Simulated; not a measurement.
# B6Si, r2SCAN: a self-consistent calculation at fixed positions

Program: an electronic-structure code (development build), plane waves with its own PAW datasets. The cell is strained, with displaced atoms. It was generated, and needn't be a real material.

## Input

Lengths are in Å, energies in eV and positions fractional. Keys for the starting density, mixing and convergence are left out.

```yaml
crystal:
  lattice:
    - [4.264439, 0.027711, -0.043979]
    - [0.027711, 4.240144, 0.067783]
    - [-0.043979, 0.067783, 4.142281]
  atoms:
    - { symbol: B, position: [0.215078, 0.505368, 0.478705] }
    - { symbol: B, position: [0.492435, 0.203195, 0.497037] }
    - { symbol: B, position: [0.777509, 0.504976, 0.488188] }
    - { symbol: B, position: [0.502294, 0.809542, 0.495503] }
    - { symbol: B, position: [0.500988, 0.495939, 0.218068] }
    - { symbol: B, position: [0.497141, 0.503377, 0.776912] }
    - { symbol: Si, position: [0.011621, 0.008495, 0.018786] }
kpoints:
  mp_grid: { grid: [4, 4, 4], shift: [0.0, 0.0, 0.5] }
magnetization:
  spin_polarized: false
scf:
  occupations: { method: methfessel_paxton, width: 0.0229 }
  lower_state_search: "off"
hamiltonian:
  pseudopotentials: { kind: paw }
  xc: r2scan
basis:
  ecutwfc: 500
```

## Result

- Free energy: -1573.9504 eV per cell, -224.8501 eV per atom (its zero depends on the PAW datasets)
- Energy extrapolated to zero smearing: -1573.9504 eV per cell
- Valence electrons: 22
- k-points at the start of the run: 32
- Spin: not polarised

Electrons near each atom are the smooth valence density's integral over a sphere (radii in Å: B 1.15, Si 1.40). The spheres may overlap, only waves up to 11 Å⁻¹ are summed, and the values aren't ionic charges.

| Atom | Electrons |
|---|---|
| B 1 | 3.48 |
| B 2 | 3.58 |
| B 3 | 3.53 |
| B 4 | 3.49 |
| B 5 | 3.69 |
| B 6 | 3.51 |
| Si 7 | 2.38 |

Long-wave Fourier components of the smooth valence density, as its integral over the cell times exp(-iG·r), in electrons:

| h k l | d, Å | Re | Im |
|---|---|---|---|
| 1 0 0 | 4.263 | -5.67 | -0.20 |
| 0 1 0 | 4.238 | -5.15 | -0.03 |
| 0 0 1 | 4.140 | -5.54 | -0.71 |
| 1 1 0 | 3.026 | 2.20 | -0.05 |
| 0 1 1 | 3.011 | 2.18 | 0.10 |
| 1 0 -1 | 3.002 | 2.66 | 0.05 |
| 1 -1 0 | 2.986 | 2.29 | -0.10 |
| 1 0 1 | 2.939 | 2.45 | -0.11 |
| 0 1 -1 | 2.914 | 2.10 | -0.28 |
| 1 -1 -1 | 2.466 | 1.76 | 0.07 |
| 1 1 1 | 2.453 | 1.90 | -0.05 |
| 1 1 -1 | 2.434 | 1.70 | -0.06 |
| 1 -1 1 | 2.379 | 1.47 | 0.08 |
| 2 0 0 | 2.132 | 1.58 | -0.03 |

This state isn't known to be the ground state.
